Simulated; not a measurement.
# Ru4As8, r2SCAN: a self-consistent calculation at fixed positions

Program: an electronic-structure code (development build), plane waves with its own PAW datasets. The cell is strained, with displaced atoms. It was generated, and needn't be a real material.

## Input

Lengths are in Å, energies in eV and positions fractional. Keys for the starting density, mixing and convergence are left out.

```yaml
crystal:
  lattice:
    - [5.477945, 0.033527, -0.064456]
    - [0.038194, 6.226302, -0.045036]
    - [-0.070502, -0.043241, 5.878295]
  atoms:
    - { symbol: Ru, position: [0.009866, 0.994326, 0.998865] }
    - { symbol: Ru, position: [0.002506, 0.002526, 0.496139] }
    - { symbol: Ru, position: [0.50513, 0.502219, 0.251521] }
    - { symbol: Ru, position: [0.508116, 0.508546, 0.734655] }
    - { symbol: As, position: [0.171304, 0.358079, 0.989278] }
    - { symbol: As, position: [0.173737, 0.365172, 0.492012] }
    - { symbol: As, position: [0.83515, 0.632717, 0.007485] }
    - { symbol: As, position: [0.836507, 0.637487, 0.492491] }
    - { symbol: As, position: [0.664682, 0.132271, 0.252693] }
    - { symbol: As, position: [0.660915, 0.133494, 0.750677] }
    - { symbol: As, position: [0.328308, 0.866401, 0.253592] }
    - { symbol: As, position: [0.337332, 0.857313, 0.74898] }
kpoints:
  mp_grid: { grid: [4, 3, 3], shift: [0.0, 0.5, 0.5] }
magnetization:
  spin_polarized: false
scf:
  occupations: { method: fermi_dirac, width: 0.015 }
  lower_state_search: "off"
hamiltonian:
  pseudopotentials: { kind: paw }
  xc: r2scan
basis:
  ecutwfc: 500
```

## Result

- Free energy: -62484.4984 eV per cell, -5207.0415 eV per atom (its zero depends on the PAW datasets)
- Energy extrapolated to zero smearing: -62484.4984 eV per cell
- Valence electrons: 184
- k-points at the start of the run: 19
- Spin: not polarised

Electrons near each atom are the smooth valence density's integral over a sphere (radii in Å: Ru 1.40, As 1.40). The spheres may overlap, only waves up to 11 Å⁻¹ are summed, and the values aren't ionic charges.

| Atom | Electrons |
|---|---|
| Ru 1 | 15.46 |
| Ru 2 | 15.47 |
| Ru 3 | 15.47 |
| Ru 4 | 15.49 |
| As 5 | 14.22 |
| As 6 | 14.30 |
| As 7 | 14.28 |
| As 8 | 14.34 |
| As 9 | 14.28 |
| As 10 | 14.24 |
| As 11 | 14.37 |
| As 12 | 14.35 |

Long-wave Fourier components of the smooth valence density, as its integral over the cell times exp(-iG·r), in electrons:

| h k l | d, Å | Re | Im |
|---|---|---|---|
| 0 1 0 | 6.226 | 0.32 | 1.46 |
| 0 0 1 | 5.877 | -2.05 | -1.32 |
| 1 0 0 | 5.476 | -0.95 | -0.94 |
| 0 1 -1 | 4.304 | 0.99 | -0.05 |
| 0 1 1 | 4.243 | 1.27 | -0.24 |
| 1 1 0 | 4.137 | 16.8 | -1.37 |
| 1 -1 0 | 4.088 | 17.8 | -1.82 |
| 1 0 -1 | 4.054 | 0.86 | 1.10 |
| 1 0 1 | 3.960 | 2.24 | -1.71 |
| 1 1 -1 | 3.427 | -1.72 | -1.06 |
| 1 -1 -1 | 3.369 | 1.53 | -0.48 |
| 1 -1 1 | 3.343 | -2.89 | -1.95 |
| 1 1 1 | 3.340 | -0.93 | -0.35 |
| 0 2 0 | 3.113 | 28.3 | -1.30 |

This state isn't known to be the ground state.
